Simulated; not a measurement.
# Si2PRh2, a composed functional: a self-consistent calculation at fixed positions

Program: an electronic-structure code (development build), plane waves with its own PAW datasets. The cell is a known structure type with other elements put in, at an estimated volume. It was generated, and needn't be a real material.

## Input

Lengths are in Å, energies in eV and positions fractional. Keys for the starting density, mixing and convergence are left out.

```yaml
crystal:
  lattice:
    - [0.0, 3.91305521, 0.0]
    - [3.91305521, 0.0, 0.0]
    - [1.95652811, 1.95652811, -4.80216409]
  atoms:
    - { symbol: Si, position: [0.362, 0.362, 0.276] }
    - { symbol: Si, position: [0.638, 0.638, 0.724] }
    - { symbol: P, position: [0.0, 0.0, 0.0] }
    - { symbol: Rh, position: [0.75, 0.25, 0.5] }
    - { symbol: Rh, position: [0.25, 0.75, 0.5] }
kpoints:
  mp_grid: { grid: [3, 3, 2], shift: [0, 0, 0] }
magnetization:
  spin_polarized: false
scf:
  occupations: { method: gaussian, width: 0.0164 }
hamiltonian:
  pseudopotentials: { kind: paw }
  xc:
    exchange: pbe
    correlation: pbe
    exx: { coeff: 0.34, omega: 0.205 }
basis:
  ecutwfc: 420
```

## Result

The hybrid ran on the mesh above. Its free energy and density were then corrected to a 5×5×4 mesh, by adding the change that a PBE run showed between the two meshes.

- Free energy: -14840.4485 eV per cell, -2968.0897 eV per atom (its zero depends on the PAW datasets)
- Valence electrons: 47
- k-points at the start of the run: 8
- Spin: not polarised

Electrons near each atom are the smooth valence density's integral over a sphere (radii in Å: Si 1.40, P 1.39, Rh 1.40). The spheres may overlap, only waves up to 11 Å⁻¹ are summed, and the values aren't ionic charges.

| Atom | Electrons |
|---|---|
| Si 1 | 4.25 |
| Si 2 | 4.25 |
| P 3 | 3.98 |
| Rh 4 | 17.01 |
| Rh 5 | 17.01 |

Long-wave Fourier components of the smooth valence density, as its integral over the cell times exp(-iG·r), in electrons:

| h k l | d, Å | Re | Im |
|---|---|---|---|
| 0 0 1 | 4.802 | -25.6 | 0.00 |
| 0 1 0 | 3.624 | 0.26 | 0.00 |
| 1 0 0 | 3.624 | 0.26 | 0.00 |
| 0 1 1 | 3.624 | 0.26 | 0.00 |
| 1 0 1 | 3.624 | 0.26 | 0.00 |
| 1 -1 0 | 2.767 | -17.2 | 0.00 |
| 1 1 1 | 2.767 | -17.2 | 0.00 |
| 0 1 2 | 2.478 | 1.90 | 0.00 |
| 0 1 -1 | 2.478 | 1.90 | 0.00 |
| 1 0 2 | 2.478 | 1.90 | 0.00 |
| 1 0 -1 | 2.478 | 1.90 | 0.00 |
| 0 0 2 | 2.401 | 17.5 | 0.00 |
| 1 1 0 | 2.397 | 17.7 | 0.00 |
| 1 1 2 | 2.397 | 17.7 | 0.00 |

This state isn't known to be the ground state.
